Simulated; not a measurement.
# P2Ir2BaAg2Bi2, PBEsol: a self-consistent calculation at fixed positions

Program: an electronic-structure code (development build), plane waves with its own PAW datasets. The cell is a stack of two films. It was generated, and needn't be a real material.

## Input

Lengths are in Å, energies in eV and positions fractional. Keys for the starting density, mixing and convergence are left out.

```yaml
crystal:
  lattice:
    - [4.024163, 0.016546, 0.015773]
    - [0.016546, 3.912148, 0.006607]
    - [0.057934, 0.024269, 14.207279]
  atoms:
    - { symbol: P, position: [0.689029, 0.851379, 0.41595] }
    - { symbol: P, position: [0.679665, 0.890095, 0.141296] }
    - { symbol: Ir, position: [0.198386, 0.880573, 0.042756] }
    - { symbol: Ir, position: [0.692051, 0.426301, 0.050505] }
    - { symbol: Ba, position: [0.222508, 0.418161, 0.285898] }
    - { symbol: Ag, position: [0.861197, 0.177998, 0.670383] }
    - { symbol: Ag, position: [0.876909, 0.173353, 0.921879] }
    - { symbol: Bi, position: [0.364451, 0.654006, 0.538185] }
    - { symbol: Bi, position: [0.353263, 0.658876, 0.782149] }
kpoints:
  mp_grid: { grid: [5, 5, 2], shift: [0.5, 0.0, 0.5] }
magnetization:
  spin_polarized: false
scf:
  occupations: { method: methfessel_paxton, width: 0.2718 }
  lower_state_search: "off"
hamiltonian:
  pseudopotentials: { kind: paw }
  xc: pbesol
basis:
  ecutwfc: 420
```

## Result

- Free energy: -70466.0698 eV per cell, -7829.5633 eV per atom (its zero depends on the PAW datasets)
- Energy extrapolated to zero smearing: -70466.0661 eV per cell
- Valence electrons: 122
- k-points at the start of the run: 25
- Spin: not polarised

Electrons near each atom are the smooth valence density's integral over a sphere (radii in Å: P 1.39, Ir 1.40, Ba 1.40, Ag 1.40, Bi 1.40). The spheres may overlap, only waves up to 11 Å⁻¹ are summed, and the values aren't ionic charges.

| Atom | Electrons |
|---|---|
| P 1 | 4.54 |
| P 2 | 5.00 |
| Ir 3 | 16.00 |
| Ir 4 | 16.35 |
| Ba 5 | 7.37 |
| Ag 6 | 17.88 |
| Ag 7 | 18.45 |
| Bi 8 | 12.88 |
| Bi 9 | 12.66 |

Long-wave Fourier components of the smooth valence density, as its integral over the cell times exp(-iG·r), in electrons:

| h k l | d, Å | Re | Im |
|---|---|---|---|
| 0 0 1 | 14.207 | 24.8 | 17.9 |
| 0 0 2 | 7.103 | 19.5 | -15.0 |
| 0 0 3 | 4.736 | 20.8 | -8.15 |
| 1 0 0 | 4.024 | 5.58 | 6.02 |
| 0 1 0 | 3.912 | -0.48 | -5.39 |
| 1 0 1 | 3.880 | 3.17 | 16.1 |
| 1 0 -1 | 3.864 | 15.7 | 2.51 |
| 0 1 1 | 3.775 | 14.4 | -3.64 |
| 0 1 -1 | 3.768 | -2.01 | -13.8 |
| 0 0 4 | 3.552 | 8.47 | -9.81 |
| 1 0 2 | 3.513 | 2.72 | 6.35 |
| 1 0 -2 | 3.489 | -3.81 | 1.64 |
| 0 1 2 | 3.432 | 4.53 | 4.85 |
| 0 1 -2 | 3.422 | 1.07 | 4.17 |

This state isn't known to be the ground state.
